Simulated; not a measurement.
# Gd2Si2Ru2, PBEsol: a self-consistent calculation at fixed positions

Program: an electronic-structure code (development build), plane waves with its own PAW datasets. The cell is a known structure type with other elements put in, at an estimated volume. It was generated, and needn't be a real material.

## Input

Lengths are in Å, energies in eV and positions fractional. Keys for the starting density, mixing and convergence are left out.

```yaml
crystal:
  lattice:
    - [4.14728661, 0.0, 0.0]
    - [0.0, 4.14728661, 0.0]
    - [0.0, 0.0, 6.72637088]
  atoms:
    - { symbol: Gd, position: [0.25, 0.25, 0.679] }
    - { symbol: Gd, position: [0.75, 0.75, 0.321] }
    - { symbol: Si, position: [0.25, 0.25, 0.175] }
    - { symbol: Si, position: [0.75, 0.75, 0.825] }
    - { symbol: Ru, position: [0.75, 0.25, 0.0] }
    - { symbol: Ru, position: [0.25, 0.75, 0.0] }
kpoints:
  mp_grid: { grid: [4, 4, 3], shift: [0.5, 0.5, 0.5] }
magnetization:
  spin_polarized: false
scf:
  occupations: { method: cold, width: 0.0625 }
  lower_state_search: "off"
hamiltonian:
  pseudopotentials: { kind: paw }
  xc: pbesol
basis:
  ecutwfc: 420
```

## Result

- Free energy: -31321.6659 eV per cell, -5220.2777 eV per atom (its zero depends on the PAW datasets)
- Energy extrapolated to zero smearing: -31321.6514 eV per cell
- Valence electrons: 76
- k-points at the start of the run: 6
- Spin: not polarised

Electrons near each atom are the smooth valence density's integral over a sphere (radii in Å: Gd 1.40, Si 1.40, Ru 1.40). The spheres may overlap, only waves up to 11 Å⁻¹ are summed, and the values aren't ionic charges.

| Atom | Electrons |
|---|---|
| Gd 1 | 15.91 |
| Gd 2 | 15.91 |
| Si 3 | 3.89 |
| Si 4 | 3.89 |
| Ru 5 | 15.55 |
| Ru 6 | 15.55 |

Long-wave Fourier components of the smooth valence density, as its integral over the cell times exp(-iG·r), in electrons:

| h k l | d, Å | Re | Im |
|---|---|---|---|
| 0 0 1 | 6.726 | 18.0 | 0.00 |
| 0 1 1 | 3.530 | 18.7 | 0.00 |
| 0 1 -1 | 3.530 | -18.7 | 0.00 |
| 1 0 1 | 3.530 | 18.7 | 0.00 |
| 1 0 -1 | 3.530 | -18.7 | 0.00 |
| 0 0 2 | 3.363 | 4.90 | 0.00 |
| 1 1 0 | 2.933 | -3.72 | 0.00 |
| 1 -1 0 | 2.933 | 3.72 | 0.00 |
| 1 1 1 | 2.688 | 24.9 | 0.00 |
| 1 1 -1 | 2.688 | 24.9 | 0.00 |
| 1 -1 1 | 2.688 | -24.9 | 0.00 |
| 1 -1 -1 | 2.688 | -24.9 | 0.00 |
| 0 1 2 | 2.612 | -15.4 | 0.00 |
| 0 1 -2 | 2.612 | 15.4 | 0.00 |

This state isn't known to be the ground state.
